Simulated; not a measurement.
# Pt2Ga4, r2SCAN: a self-consistent calculation at fixed positions

Program: an electronic-structure code (development build), plane waves with its own PAW datasets. The cell is a known structure type with other elements put in, at an estimated volume. It was generated, and needn't be a real material.

## Input

Lengths are in Å, energies in eV and positions fractional. Keys for the starting density, mixing and convergence are left out.

```yaml
crystal:
  lattice:
    - [0.0, 4.824159, 0.0]
    - [0.0, -2.412079, 4.451152]
    - [4.194169, 2.412079, 0.0]
  atoms:
    - { symbol: Pt, position: [0.0, 0.0, 0.0] }
    - { symbol: Pt, position: [0.25, 0.5, 0.5] }
    - { symbol: Ga, position: [0.67, 0.0, 0.66] }
    - { symbol: Ga, position: [0.33, 0.0, 0.34] }
    - { symbol: Ga, position: [0.58, 0.5, 0.84] }
    - { symbol: Ga, position: [0.92, 0.5, 0.16] }
kpoints:
  mp_grid: { grid: [5, 4, 4], shift: [0.5, 0.0, 0.5] }
magnetization:
  spin_polarized: false
scf:
  occupations: { method: fermi_dirac }
  lower_state_search: "off"
hamiltonian:
  pseudopotentials: { kind: paw }
  xc: r2scan
basis:
  ecutwfc: 500
```

## Result

- Free energy: -40236.5031 eV per cell, -6706.0838 eV per atom (its zero depends on the PAW datasets)
- Energy extrapolated to zero smearing: -40236.4647 eV per cell
- Valence electrons: 88
- k-points at the start of the run: 40
- Spin: not polarised

Electrons near each atom are the smooth valence density's integral over a sphere (radii in Å: Pt 1.40, Ga 1.40). The spheres may overlap, only waves up to 11 Å⁻¹ are summed, and the values aren't ionic charges.

| Atom | Electrons |
|---|---|
| Pt 1 | 17.16 |
| Pt 2 | 17.16 |
| Ga 3 | 12.25 |
| Ga 4 | 12.25 |
| Ga 5 | 12.25 |
| Ga 6 | 12.25 |

Long-wave Fourier components of the smooth valence density, as the integral over the cell of the density times exp(-iG·r), in electrons:

| h k l | d, Å | Re | Im |
|---|---|---|---|
| 1 0 0 | 3.785 | 3.24 | -3.24 |
| 1 0 1 | 3.785 | 3.24 | 3.24 |
| 1 -1 0 | 3.785 | 3.23 | 3.23 |
| 1 -1 1 | 3.785 | 3.24 | -3.24 |
| 0 1 1 | 3.053 | 2.54 | 0.00 |
| 0 1 -1 | 3.053 | 2.55 | 0.00 |
| 1 1 0 | 2.420 | 0.91 | 0.91 |
| 1 -2 0 | 2.420 | 0.91 | -0.91 |
| 1 -2 1 | 2.420 | 0.91 | 0.91 |
| 1 1 1 | 2.420 | 0.91 | -0.91 |
| 1 0 2 | 2.334 | 23.7 | -23.7 |
| 1 0 -1 | 2.334 | 23.7 | 23.7 |
| 1 -1 -1 | 2.334 | 23.7 | -23.7 |
| 1 -1 2 | 2.334 | 23.7 | 23.7 |

This state isn't known to be the ground state.
